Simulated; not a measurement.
# Ti2N2Br2, r2SCAN0: a self-consistent calculation at fixed positions

Program: an electronic-structure code (development build), plane waves with its own PAW datasets. The cell is strained, with displaced atoms. It was generated, and needn't be a real material.

## Input

Lengths are in Å, energies in eV and positions fractional. Keys for the starting density, mixing and convergence are left out.

```yaml
crystal:
  lattice:
    - [3.83943, 0.003051, 0.000542]
    - [0.002602, 3.27033, 0.002707]
    - [0.00115, 0.006736, 8.153935]
  atoms:
    - { symbol: Ti, position: [0.978513, 0.512222, 0.078385], spin: 1.0 }
    - { symbol: Ti, position: [0.513567, 0.983096, 0.916966], spin: 1.0 }
    - { symbol: "N", position: [0.98549, 0.989686, 0.936762] }
    - { symbol: "N", position: [0.496375, 0.489353, 0.029401] }
    - { symbol: Br, position: [0.985776, 0.997177, 0.316941] }
    - { symbol: Br, position: [0.526179, 0.527204, 0.663122] }
kpoints:
  mp_grid: { grid: [3, 3, 1], shift: [0, 0, 0] }
magnetization:
  spin_polarized: true
scf:
  occupations: { method: cold, width: 0.1443 }
hamiltonian:
  pseudopotentials: { kind: paw }
  xc: r2scan0
basis:
  ecutwfc: 500
```

## Result

The hybrid ran on the mesh above. Its free energy and density were then corrected to a 5×6×3 mesh, by adding the change that an r2SCAN run showed between the two meshes.

- Free energy: -11368.6883 eV per cell, -1894.7814 eV per atom (its zero depends on the PAW datasets)
- Valence electrons: 48
- k-points at the start of the run: 5
- Spin: collinear, with every site's spin moment under 0.01 μB

Electrons near each atom are the smooth valence density's integral over a sphere (radii in Å: Ti 1.40, N 1.02, Br 1.40). The spheres may overlap, only waves up to 11 Å⁻¹ are summed, and the values aren't ionic charges.

| Atom | Electrons |
|---|---|
| Ti 1 | 11.75 |
| Ti 2 | 12.21 |
| N 3 | 5.18 |
| N 4 | 5.27 |
| Br 5 | 6.18 |
| Br 6 | 6.16 |

Long-wave Fourier components of the smooth valence density, as the integral over the cell of the density times exp(-iG·r), in electrons:

| h k l | d, Å | Re | Im |
|---|---|---|---|
| 0 0 1 | 8.154 | 22.4 | 0.96 |
| 0 0 2 | 4.077 | 11.1 | 1.06 |
| 1 0 0 | 3.839 | -0.06 | 3.20 |
| 1 0 1 | 3.474 | -0.01 | -10.3 |
| 1 0 -1 | 3.473 | 0.41 | 13.1 |
| 0 1 0 | 3.270 | 0.02 | 2.05 |
| 0 1 1 | 3.037 | -0.66 | 4.61 |
| 0 1 -1 | 3.034 | 0.64 | -2.88 |
| 1 0 2 | 2.796 | -0.82 | -3.34 |
| 1 0 -2 | 2.795 | -1.20 | 4.59 |
| 0 0 3 | 2.718 | 9.31 | 2.25 |
| 0 1 2 | 2.553 | -1.57 | 17.3 |
| 0 1 -2 | 2.549 | -1.31 | -16.5 |
| 1 1 0 | 2.492 | -2.65 | -0.16 |

This state isn't known to be the ground state. A hybrid can settle in a wrong state on a partly filled d or f shell, so these values are doubtful.
